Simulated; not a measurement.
# TlNaF6Cs2, PBE: a self-consistent calculation at fixed positions

Program: an electronic-structure code (development build), plane waves with its own PAW datasets. The cell is a known structure type with other elements put in, at an estimated volume. It was generated, and needn't be a real material.

## Input

Lengths are in Å, energies in eV and positions fractional. Keys for the starting density, mixing and convergence are left out.

```yaml
crystal:
  lattice:
    - [0.0, 4.717397, 4.717397]
    - [4.717397, 0.0, 4.717397]
    - [4.717397, 4.717397, 0.0]
  atoms:
    - { symbol: Tl, position: [0.0, 0.0, 0.0] }
    - { symbol: Na, position: [0.5, 0.5, 0.5] }
    - { symbol: F, position: [0.765, 0.235, 0.235] }
    - { symbol: F, position: [0.235, 0.765, 0.235] }
    - { symbol: F, position: [0.235, 0.765, 0.765] }
    - { symbol: F, position: [0.765, 0.235, 0.765] }
    - { symbol: F, position: [0.235, 0.235, 0.765] }
    - { symbol: F, position: [0.765, 0.765, 0.235] }
    - { symbol: Cs, position: [0.25, 0.25, 0.25] }
    - { symbol: Cs, position: [0.75, 0.75, 0.75] }
kpoints:
  mp_grid: { grid: [4, 4, 4], shift: [0.0, 0.0, 0.0] }
magnetization:
  spin_polarized: false
scf:
  occupations: { method: fermi_dirac }
  lower_state_search: "off"
hamiltonian:
  pseudopotentials: { kind: paw }
  xc: pbe
basis:
  ecutwfc: 420
```

## Result

- Free energy: -29130.0632 eV per cell, -2913.0063 eV per atom (its zero depends on the PAW datasets)
- Energy extrapolated to zero smearing: -29130.0632 eV per cell
- Valence electrons: 82
- k-points at the start of the run: 8
- Spin: not polarised

Electrons near each atom are the smooth valence density's integral over a sphere (radii in Å: Tl 1.40, Na 1.40, F 0.96, Cs 1.40). The spheres may overlap, only waves up to 11 Å⁻¹ are summed, and the values aren't ionic charges.

| Atom | Electrons |
|---|---|
| Tl 1 | 11.17 |
| Na 2 | 8.18 |
| F 3 | 6.65 |
| F 4 | 6.65 |
| F 5 | 6.65 |
| F 6 | 6.65 |
| F 7 | 6.65 |
| F 8 | 6.65 |
| Cs 9 | 6.69 |
| Cs 10 | 6.69 |

Long-wave Fourier components of the smooth valence density, as the integral over the cell of the density times exp(-iG·r), in electrons:

| h k l | d, Å | Re | Im |
|---|---|---|---|
| 0 0 1 | 5.447 | 6.07 | 0.00 |
| 0 1 0 | 5.447 | 6.07 | 0.00 |
| 1 0 0 | 5.447 | 6.07 | 0.00 |
| 1 1 1 | 5.447 | 6.07 | 0.00 |
| 0 1 1 | 4.717 | 19.3 | 0.00 |
| 1 0 1 | 4.717 | 19.3 | 0.00 |
| 1 1 0 | 4.717 | 19.3 | 0.00 |
| 0 1 -1 | 3.336 | 10.5 | 0.00 |
| 1 0 -1 | 3.336 | 10.5 | 0.00 |
| 1 1 2 | 3.336 | 10.5 | 0.00 |
| 1 2 1 | 3.336 | 10.5 | 0.00 |
| 1 -1 0 | 3.336 | 10.5 | 0.00 |
| 2 1 1 | 3.336 | 10.5 | 0.00 |
| 1 1 -1 | 2.845 | -0.98 | 0.00 |

This state isn't known to be the ground state.
